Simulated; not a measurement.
# HCa, HSE06: a self-consistent calculation at fixed positions

Program: an electronic-structure code (development build), plane waves with its own PAW datasets. The cell is a known structure type with other elements put in, at an estimated volume. It was generated, and needn't be a real material.

## Input

Lengths are in Å, energies in eV and positions fractional. Keys for the starting density, mixing and convergence are left out.

```yaml
crystal:
  lattice:
    - [-2.555042, 2.71759, 0.0]
    - [2.555042, 0.0, 2.900456]
    - [2.555042, 2.71759, 0.0]
  atoms:
    - { symbol: H, position: [0.0, 0.0, 0.0] }
    - { symbol: Ca, position: [0.5, 0.0, 0.5] }
kpoints:
  mp_grid: { grid: [4, 4, 4], shift: [0, 0, 0] }
magnetization:
  spin_polarized: false
scf:
  occupations: { method: gaussian, width: 0.0381 }
hamiltonian:
  pseudopotentials: { kind: paw }
  xc: hse06
basis:
  ecutwfc: 420
```

## Result

The hybrid ran on the mesh above. Its free energy and density were then corrected to a 6×6×6 mesh, by adding the change that a PBE run showed between the two meshes.

- Free energy: -1833.6771 eV per cell, -916.8385 eV per atom (its zero depends on the PAW datasets)
- Valence electrons: 11
- k-points at the start of the run: 18
- Spin: not polarised

Electrons near each atom are the smooth valence density's integral over a sphere (radii in Å: H 0.66, Ca 1.40). The spheres may overlap, only waves up to 11 Å⁻¹ are summed, and the values aren't ionic charges.

| Atom | Electrons |
|---|---|
| H 1 | 0.57 |
| Ca 2 | 8.35 |

Long-wave Fourier components of the smooth valence density, as its integral over the cell times exp(-iG·r), in electrons:

| h k l | d, Å | Re | Im |
|---|---|---|---|
| 0 0 1 | 3.133 | -5.00 | 0.00 |
| 0 1 1 | 3.133 | -5.00 | 0.00 |
| 1 0 0 | 3.133 | -5.00 | 0.00 |
| 1 -1 0 | 3.133 | -5.00 | 0.00 |
| 0 1 0 | 2.901 | 6.05 | 0.00 |
| 1 0 1 | 2.718 | 5.79 | 0.00 |
| 1 -1 -1 | 2.555 | 5.50 | 0.00 |
| 1 -1 1 | 1.983 | 3.99 | 0.00 |
| 1 1 1 | 1.983 | 3.99 | 0.00 |
| 1 0 -1 | 1.917 | 3.76 | 0.00 |
| 1 -2 -1 | 1.917 | 3.76 | 0.00 |
| 0 1 2 | 1.861 | 3.55 | 0.00 |
| 2 -1 0 | 1.861 | 3.55 | 0.00 |
| 0 1 -1 | 1.716 | -2.47 | 0.00 |

This state isn't known to be the ground state.
